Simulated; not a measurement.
# YHg, r2SCANh: a self-consistent calculation at fixed positions

Program: an electronic-structure code (development build), plane waves with its own PAW datasets. The cell is a known structure type with other elements put in, at an estimated volume. It was generated, and needn't be a real material.

## Input

Lengths are in Å, energies in eV and positions fractional. Keys for the starting density, mixing and convergence are left out.

```yaml
crystal:
  lattice:
    - [3.899406, 0.0, 0.0]
    - [0.0, 3.899406, 0.0]
    - [0.0, 0.0, 3.899406]
  atoms:
    - { symbol: "Y", position: [0.0, 0.0, 0.0] }
    - { symbol: Hg, position: [0.5, 0.5, 0.5] }
kpoints:
  mp_grid: { grid: [3, 3, 3], shift: [0, 0, 0] }
magnetization:
  spin_polarized: false
scf:
  occupations: { method: gaussian, width: 0.0211 }
hamiltonian:
  pseudopotentials: { kind: paw }
  xc: r2scanh
basis:
  ecutwfc: 500
```

## Result

The hybrid ran on the mesh above. Its free energy and density were then corrected to a 5×5×5 mesh, by adding the change that an r2SCAN run showed between the two meshes.

- Free energy: -17687.2340 eV per cell, -8843.6170 eV per atom (its zero depends on the PAW datasets)
- Valence electrons: 31
- k-points at the start of the run: 4
- Spin: not polarised

Electrons near each atom are the smooth valence density's integral over a sphere (radii in Å: Y 1.40, Hg 1.40). The spheres may overlap, only waves up to 11 Å⁻¹ are summed, and the values aren't ionic charges.

| Atom | Electrons |
|---|---|
| Y 1 | 8.61 |
| Hg 2 | 18.60 |

Long-wave Fourier components of the smooth valence density, as its integral over the cell times exp(-iG·r), in electrons:

| h k l | d, Å | Re | Im |
|---|---|---|---|
| 0 0 1 | 3.899 | -8.41 | 0.00 |
| 0 1 0 | 3.899 | -8.41 | 0.00 |
| 1 0 0 | 3.899 | -8.41 | 0.00 |
| 0 1 1 | 2.757 | 16.2 | 0.00 |
| 0 1 -1 | 2.757 | 16.2 | 0.00 |
| 1 0 1 | 2.757 | 16.2 | 0.00 |
| 1 0 -1 | 2.757 | 16.2 | 0.00 |
| 1 1 0 | 2.757 | 16.2 | 0.00 |
| 1 -1 0 | 2.757 | 16.2 | 0.00 |
| 1 1 1 | 2.251 | -5.50 | 0.00 |
| 1 1 -1 | 2.251 | -5.50 | 0.00 |
| 1 -1 1 | 2.251 | -5.50 | 0.00 |
| 1 -1 -1 | 2.251 | -5.50 | 0.00 |
| 0 0 2 | 1.950 | 10.1 | 0.00 |

This state isn't known to be the ground state.
